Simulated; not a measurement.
# Sc2Ag2, r2SCAN: a self-consistent calculation at fixed positions

Program: an electronic-structure code (development build), plane waves with its own PAW datasets. The cell is strained, with displaced atoms. It was generated, and needn't be a real material.

## Input

Lengths are in Å, energies in eV and positions fractional. Keys for the starting density, mixing and convergence are left out.

```yaml
crystal:
  lattice:
    - [6.783368, 0.0149, -0.048096]
    - [0.00745, 3.425992, 0.026849]
    - [-0.024048, 0.026849, 3.371566]
  atoms:
    - { symbol: Sc, position: [0.19197, 0.457342, 0.540515] }
    - { symbol: Sc, position: [0.727022, 0.543453, 0.48059] }
    - { symbol: Ag, position: [0.028078, 0.943874, 0.937508] }
    - { symbol: Ag, position: [0.5386, 0.115352, 0.035712] }
kpoints:
  mp_grid: { grid: [3, 5, 5], shift: [0.0, 0.5, 0.5] }
magnetization:
  spin_polarized: false
scf:
  occupations: { method: fermi_dirac }
  lower_state_search: "off"
hamiltonian:
  pseudopotentials: { kind: paw }
  xc: r2scan
basis:
  ecutwfc: 500
```

## Result

- Free energy: -19488.5675 eV per cell, -4872.1419 eV per atom (its zero depends on the PAW datasets)
- Energy extrapolated to zero smearing: -19488.5117 eV per cell
- Valence electrons: 60
- k-points at the start of the run: 38
- Spin: not polarised

Electrons near each atom are the smooth valence density's integral over a sphere (radii in Å: Sc 1.40, Ag 1.40). The spheres may overlap, only waves up to 11 Å⁻¹ are summed, and the values aren't ionic charges.

| Atom | Electrons |
|---|---|
| Sc 1 | 9.68 |
| Sc 2 | 9.60 |
| Ag 3 | 18.39 |
| Ag 4 | 18.26 |

Long-wave Fourier components of the smooth valence density, as the integral over the cell of the density times exp(-iG·r), in electrons:

| h k l | d, Å | Re | Im |
|---|---|---|---|
| 1 0 0 | 6.783 | 2.30 | 1.66 |
| 0 1 0 | 3.426 | 9.83 | -4.36 |
| 2 0 0 | 3.391 | 13.2 | -17.8 |
| 0 0 1 | 3.371 | 12.5 | 3.10 |
| 1 1 0 | 3.063 | 0.80 | 11.6 |
| 1 -1 0 | 3.052 | 1.62 | -11.9 |
| 1 0 -1 | 3.036 | -5.57 | -7.87 |
| 1 0 1 | 3.002 | 2.00 | 8.63 |
| 0 1 1 | 2.422 | 23.8 | -2.10 |
| 2 1 0 | 2.416 | 21.9 | -5.36 |
| 2 0 -1 | 2.408 | 25.4 | -4.65 |
| 2 -1 0 | 2.405 | 26.7 | 0.71 |
| 0 1 -1 | 2.384 | 28.2 | -4.76 |
| 2 0 1 | 2.374 | 27.0 | -1.95 |

This state isn't known to be the ground state.
